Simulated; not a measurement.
# Pb2W2O8, r2SCAN: a self-consistent calculation at fixed positions

Program: an electronic-structure code (development build), plane waves with its own PAW datasets. The cell matches entry 9009814 of the Crystallography Open Database, at 0.969 times its volume per atom.

## Input

Lengths are in Å, energies in eV and positions fractional. Keys for the starting density, mixing and convergence are left out.

```yaml
crystal:
  lattice:
    - [-2.70131573, 2.70131573, 5.93849103]
    - [2.70131573, -2.70131573, 5.93849103]
    - [2.70131573, 2.70131573, -5.93849103]
  atoms:
    - { symbol: Pb, position: [0.875, 0.625, 0.25] }
    - { symbol: Pb, position: [0.125, 0.375, 0.75] }
    - { symbol: W, position: [0.375, 0.125, 0.25] }
    - { symbol: W, position: [0.625, 0.875, 0.75] }
    - { symbol: O, position: [0.15343, 0.27435, 0.34126] }
    - { symbol: O, position: [0.77435, 0.93309, 0.12092] }
    - { symbol: O, position: [0.43309, 0.81217, 0.15874] }
    - { symbol: O, position: [0.31217, 0.65343, 0.37908] }
    - { symbol: O, position: [0.84657, 0.72565, 0.65874] }
    - { symbol: O, position: [0.22565, 0.06691, 0.87908] }
    - { symbol: O, position: [0.56691, 0.18783, 0.84126] }
    - { symbol: O, position: [0.68783, 0.34657, 0.62092] }
kpoints:
  mp_grid: { grid: [4, 4, 5], shift: [0.5, 0.5, 0.5] }
magnetization:
  spin_polarized: false
scf:
  occupations: { method: methfessel_paxton, width: 0.2621 }
  lower_state_search: "off"
hamiltonian:
  pseudopotentials: { kind: paw }
  xc: r2scan
basis:
  ecutwfc: 500
```

## Result

- Free energy: -49188.9112 eV per cell, -4099.0759 eV per atom (its zero depends on the PAW datasets)
- Energy extrapolated to zero smearing: -49188.9112 eV per cell
- Valence electrons: 104
- k-points at the start of the run: 40
- Spin: not polarised

Electrons near each atom are the smooth valence density's integral over a sphere (radii in Å: Pb 1.40, W 1.40, O 0.95). The spheres may overlap, only waves up to 11 Å⁻¹ are summed, and the values aren't ionic charges.

| Atom | Electrons |
|---|---|
| Pb 1 | 11.76 |
| Pb 2 | 11.76 |
| W 3 | 14.39 |
| W 4 | 14.39 |
| O 5 | 5.83 |
| O 6 | 5.83 |
| O 7 | 5.83 |
| O 8 | 5.83 |
| O 9 | 5.83 |
| O 10 | 5.83 |
| O 11 | 5.83 |
| O 12 | 5.83 |

Long-wave Fourier components of the smooth valence density, as its integral over the cell times exp(-iG·r), in electrons:

| h k l | d, Å | Re | Im |
|---|---|---|---|
| 0 1 0 | 4.918 | 6.01 | 0.00 |
| 0 1 -1 | 4.918 | 6.01 | 0.00 |
| 1 0 0 | 4.918 | -6.01 | 0.00 |
| 1 0 -1 | 4.918 | 6.01 | 0.00 |
| 0 2 -1 | 3.213 | 32.7 | 0.00 |
| 1 1 0 | 3.213 | -32.7 | 0.00 |
| 1 1 -2 | 3.213 | 32.7 | 0.00 |
| 2 0 -1 | 3.213 | -32.7 | 0.00 |
| 1 2 -2 | 3.193 | 6.78 | 0.00 |
| 1 2 -1 | 3.193 | -6.78 | 0.00 |
| 2 1 -2 | 3.193 | -6.78 | 0.00 |
| 2 1 -1 | 3.193 | -6.78 | 0.00 |
| 2 2 -2 | 2.969 | -12.3 | 0.00 |
| 1 -1 1 | 2.701 | -6.73 | 0.00 |

This state isn't known to be the ground state.
